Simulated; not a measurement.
# In2N2, LDA: a self-consistent calculation at fixed positions

Program: an electronic-structure code (development build), plane waves with its own PAW datasets. The cell matches entry 1010169 of the Crystallography Open Database, at 1.050 times its volume per atom.

## Input

Lengths are in Å, energies in eV and positions fractional. Keys for the starting density, mixing and convergence are left out.

```yaml
crystal:
  lattice:
    - [3.590342, 0.0, 0.0]
    - [-1.795171, 3.10933, 0.0]
    - [0.0, 0.0, 5.7854]
  atoms:
    - { symbol: In, position: [0.3333, 0.6667, 0.0] }
    - { symbol: In, position: [0.6666, 0.3333, 0.5] }
    - { symbol: "N", position: [0.3333, 0.6667, 0.375] }
    - { symbol: "N", position: [0.6666, 0.3333, 0.875] }
kpoints:
  mp_grid: { grid: [6, 6, 3], shift: [0.0, 0.0, 0.0] }
magnetization:
  spin_polarized: false
scf:
  occupations: { method: fermi_dirac }
  lower_state_search: "off"
hamiltonian:
  pseudopotentials: { kind: paw }
  xc: lda
basis:
  ecutwfc: 420
```

## Result

- Free energy: -11661.9592 eV per cell, -2915.4898 eV per atom (its zero depends on the PAW datasets)
- Energy extrapolated to zero smearing: -11661.9559 eV per cell
- Valence electrons: 36
- k-points at the start of the run: 26
- Spin: not polarised

Electrons near each atom are the smooth valence density's integral over a sphere (radii in Å: In 1.40, N 1.02). The spheres may overlap, only waves up to 11 Å⁻¹ are summed, and the values aren't ionic charges.

| Atom | Electrons |
|---|---|
| In 1 | 11.67 |
| In 2 | 11.67 |
| N 3 | 4.77 |
| N 4 | 4.77 |

Long-wave Fourier components of the smooth valence density, as its integral over the cell times exp(-iG·r), in electrons:

| h k l | d, Å | Re | Im |
|---|---|---|---|
| 0 1 0 | 3.109 | -11.4 | 0.00 |
| 1 0 0 | 3.109 | -11.4 | 0.00 |
| 1 -1 0 | 3.109 | -11.4 | 0.00 |
| 0 0 2 | 2.893 | 14.6 | 6.75 |
| 0 1 1 | 2.739 | 3.90 | 8.14 |
| 0 1 -1 | 2.739 | -3.90 | 8.14 |
| 1 0 1 | 2.739 | -3.89 | -8.14 |
| 1 0 -1 | 2.739 | 3.90 | -8.14 |
| 1 -1 1 | 2.739 | 3.89 | 8.14 |
| 1 -1 -1 | 2.739 | -3.90 | 8.14 |
| 0 1 2 | 2.118 | -5.21 | -2.19 |
| 0 1 -2 | 2.118 | -5.21 | 2.19 |
| 1 0 2 | 2.118 | -5.22 | -2.19 |
| 1 0 -2 | 2.118 | -5.22 | 2.19 |

This state isn't known to be the ground state.
